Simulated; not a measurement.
# BaSc2CuO5, PBE with spin-orbit coupling: a self-consistent calculation at fixed positions

Program: an electronic-structure code (development build), plane waves with its own PAW datasets. The cell is a known structure type with other elements put in, at an estimated volume. It was generated, and needn't be a real material.

## Input

Lengths are in Å, energies in eV and positions fractional. Keys for the starting density, mixing and convergence are left out.

```yaml
crystal:
  lattice:
    - [0.0, 5.728254, 0.0]
    - [3.706984, 0.0, 0.0]
    - [1.853492, 2.864127, -5.669184]
  atoms:
    - { symbol: Ba, position: [0.0, 0.0, 0.0] }
    - { symbol: Sc, position: [0.7038, 0.2038, 0.5924] }
    - { symbol: Sc, position: [0.2962, 0.7962, 0.4076] }
    - { symbol: Cu, position: [0.5, 0.5, 0.0] }
    - { symbol: O, position: [0.5, 0.0, 0.0] }
    - { symbol: O, position: [0.107, 0.348, 0.304] }
    - { symbol: O, position: [0.589, 0.348, 0.304] }
    - { symbol: O, position: [0.893, 0.652, 0.696] }
    - { symbol: O, position: [0.411, 0.652, 0.696] }
kpoints:
  mp_grid: { grid: [4, 5, 3], shift: [0.0, 0.0, 0.0] }
magnetization:
  noncollinear: true
  spin_orbit: true
scf:
  occupations: { method: fermi_dirac }
hamiltonian:
  pseudopotentials: { kind: paw_fr }
  xc: pbe
basis:
  ecutwfc: 420
```

## Result

- Free energy: -19699.0593 eV per cell, -2188.7844 eV per atom (its zero depends on the PAW datasets)
- Energy extrapolated to zero smearing: -19699.0287 eV per cell
- Valence electrons: 81
- k-points at the start of the run: 31
- Spin: spinor wavefunctions, with every site's spin moment under 0.01 μB

Electrons near each atom are the smooth valence density's integral over a sphere (radii in Å: Ba 1.40, Sc 1.40, Cu 1.40, O 0.95). The spheres may overlap, only waves up to 11 Å⁻¹ are summed, and the values aren't ionic charges.

| Atom | Electrons |
|---|---|
| Ba 1 | 7.36 |
| Sc 2 | 9.51 |
| Sc 3 | 9.51 |
| Cu 4 | 19.21 |
| O 5 | 5.74 |
| O 6 | 5.62 |
| O 7 | 5.62 |
| O 8 | 5.62 |
| O 9 | 5.62 |

Long-wave Fourier components of the smooth valence density, as its integral over the cell times exp(-iG·r), in electrons:

| h k l | d, Å | Re | Im |
|---|---|---|---|
| 0 0 1 | 5.669 | 7.52 | 0.00 |
| 1 0 0 | 5.113 | -21.7 | 0.00 |
| 1 0 1 | 5.113 | -21.7 | 0.00 |
| 0 1 0 | 3.523 | -13.5 | 0.00 |
| 0 1 1 | 3.523 | -13.5 | 0.00 |
| 1 0 2 | 3.155 | -4.67 | 0.00 |
| 1 0 -1 | 3.155 | -4.67 | 0.00 |
| 1 1 1 | 3.112 | 1.81 | 0.00 |
| 1 -1 0 | 3.112 | 1.81 | 0.00 |
| 2 0 1 | 2.864 | 16.1 | 0.00 |
| 0 0 2 | 2.835 | 12.7 | 0.00 |
| 1 1 0 | 2.728 | 21.8 | 0.00 |
| 1 1 2 | 2.728 | 21.8 | 0.00 |
| 1 -1 1 | 2.728 | 21.8 | 0.00 |

This state isn't known to be the ground state.
